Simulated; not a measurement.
# Co4C4O12, PBE +U: a self-consistent calculation at fixed positions

Program: an electronic-structure code (development build), plane waves with its own PAW datasets. The cell matches entry 9007713 of the Crystallography Open Database, at 0.972 times its volume per atom.

## Input

Lengths are in Å, energies in eV and positions fractional. Keys for the starting density, mixing and convergence are left out.

```yaml
crystal:
  lattice:
    - [2.30859311, 1.33287107, 4.93993762]
    - [-2.30859311, 1.33287107, 4.93993762]
    - [0.0, -5.33146448, 9.87987525]
  atoms:
    - { symbol: Co, position: [0.0, 0.0, 0.0], spin: 3.0 }
    - { symbol: Co, position: [0.0, 0.0, 0.5], spin: 3.0 }
    - { symbol: Co, position: [0.5, 0.5, 0.25], spin: -3.0 }
    - { symbol: Co, position: [0.5, 0.5, 0.75], spin: -3.0 }
    - { symbol: C, position: [0.25, 0.25, 0.125], spin: 0.0 }
    - { symbol: C, position: [0.25, 0.25, 0.625], spin: 0.0 }
    - { symbol: C, position: [0.75, 0.75, 0.375], spin: 0.0 }
    - { symbol: C, position: [0.75, 0.75, 0.875], spin: 0.0 }
    - { symbol: O, position: [0.9734, 0.25, 0.2633], spin: 0.0 }
    - { symbol: O, position: [0.9734, 0.25, 0.7633], spin: 0.0 }
    - { symbol: O, position: [0.5266, 0.9734, 0.125], spin: 0.0 }
    - { symbol: O, position: [0.5266, 0.9734, 0.625], spin: 0.0 }
    - { symbol: O, position: [0.25, 0.5266, 0.4867], spin: 0.0 }
    - { symbol: O, position: [0.25, 0.5266, 0.9867], spin: 0.0 }
    - { symbol: O, position: [0.0266, 0.75, 0.2367], spin: 0.0 }
    - { symbol: O, position: [0.0266, 0.75, 0.7367], spin: 0.0 }
    - { symbol: O, position: [0.4734, 0.0266, 0.375], spin: 0.0 }
    - { symbol: O, position: [0.4734, 0.0266, 0.875], spin: 0.0 }
    - { symbol: O, position: [0.75, 0.4734, 0.0133], spin: 0.0 }
    - { symbol: O, position: [0.75, 0.4734, 0.5133], spin: 0.0 }
kpoints:
  mp_grid: { grid: [5, 5, 3], shift: [0.5, 0.5, 0.0] }
magnetization:
  spin_polarized: true
scf:
  occupations: { method: fermi_dirac, width: 0.0143 }
hamiltonian:
  pseudopotentials: { kind: paw }
  xc: pbe
  hubbard:
    projectors: all-electron-ortho-atomic
    sites: [{ species: Co, l: d, u_eff: 2.6 }]
basis:
  ecutwfc: 420
```

## Result

- Free energy: -28307.6469 eV per cell, -1415.3823 eV per atom (its zero depends on the PAW datasets)
- Energy extrapolated to zero smearing: -28307.6469 eV per cell
- Valence electrons: 156
- k-points at the start of the run: 38
- Spin: collinear
- Total spin moment of the cell: about 0.0 μB

Electrons near each atom are the smooth valence density's integral over a sphere (radii in Å: Co 1.39, C 1.06, O 0.95). The spheres may overlap, only waves up to 11 Å⁻¹ are summed, and the values aren't ionic charges. The spin moments are the program's own, from other spheres that don't overlap.

| Atom | Electrons | Spin moment, μB |
|---|---|---|
| Co 1 | 16.39 | 2.56 |
| Co 2 | 16.39 | 2.56 |
| Co 3 | 16.39 | -2.56 |
| Co 4 | 16.39 | -2.56 |
| C 5 | 6.06 | 0.00 |
| C 6 | 6.06 | 0.00 |
| C 7 | 6.06 | 0.00 |
| C 8 | 6.06 | 0.00 |
| O 9 | 6.02 | 0.00 |
| O 10 | 6.02 | 0.00 |
| O 11 | 6.02 | 0.00 |
| O 12 | 6.02 | 0.00 |
| O 13 | 6.02 | 0.00 |
| O 14 | 6.02 | 0.00 |
| O 15 | 6.02 | 0.00 |
| O 16 | 6.02 | 0.00 |
| O 17 | 6.02 | 0.00 |
| O 18 | 6.02 | 0.00 |
| O 19 | 6.02 | 0.00 |
| O 20 | 6.02 | 0.00 |

Long-wave Fourier components of the smooth valence density, as its integral over the cell times exp(-iG·r), in electrons:

| h k l | d, Å | Re | Im |
|---|---|---|---|
| 1 1 0 | 3.519 | 31.0 | 0.00 |
| 0 1 2 | 3.519 | 31.0 | 0.00 |
| 1 0 2 | 3.519 | 31.0 | 0.00 |
| 1 2 2 | 2.718 | 65.5 | 0.00 |
| 2 1 2 | 2.718 | 65.5 | 0.00 |
| 1 1 4 | 2.718 | 65.5 | 0.00 |
| 2 2 4 | 2.470 | -7.79 | 0.00 |
| 0 1 -2 | 2.309 | 29.7 | 0.00 |
| 1 0 -2 | 2.309 | 29.7 | 0.00 |
| 1 -1 0 | 2.309 | 29.7 | 0.00 |
| 1 2 0 | 2.091 | -29.6 | 0.00 |
| 2 1 0 | 2.091 | 29.6 | 0.00 |
| 0 1 4 | 2.091 | -29.6 | 0.00 |
| 1 0 4 | 2.091 | 29.6 | 0.00 |

This state isn't known to be the ground state.
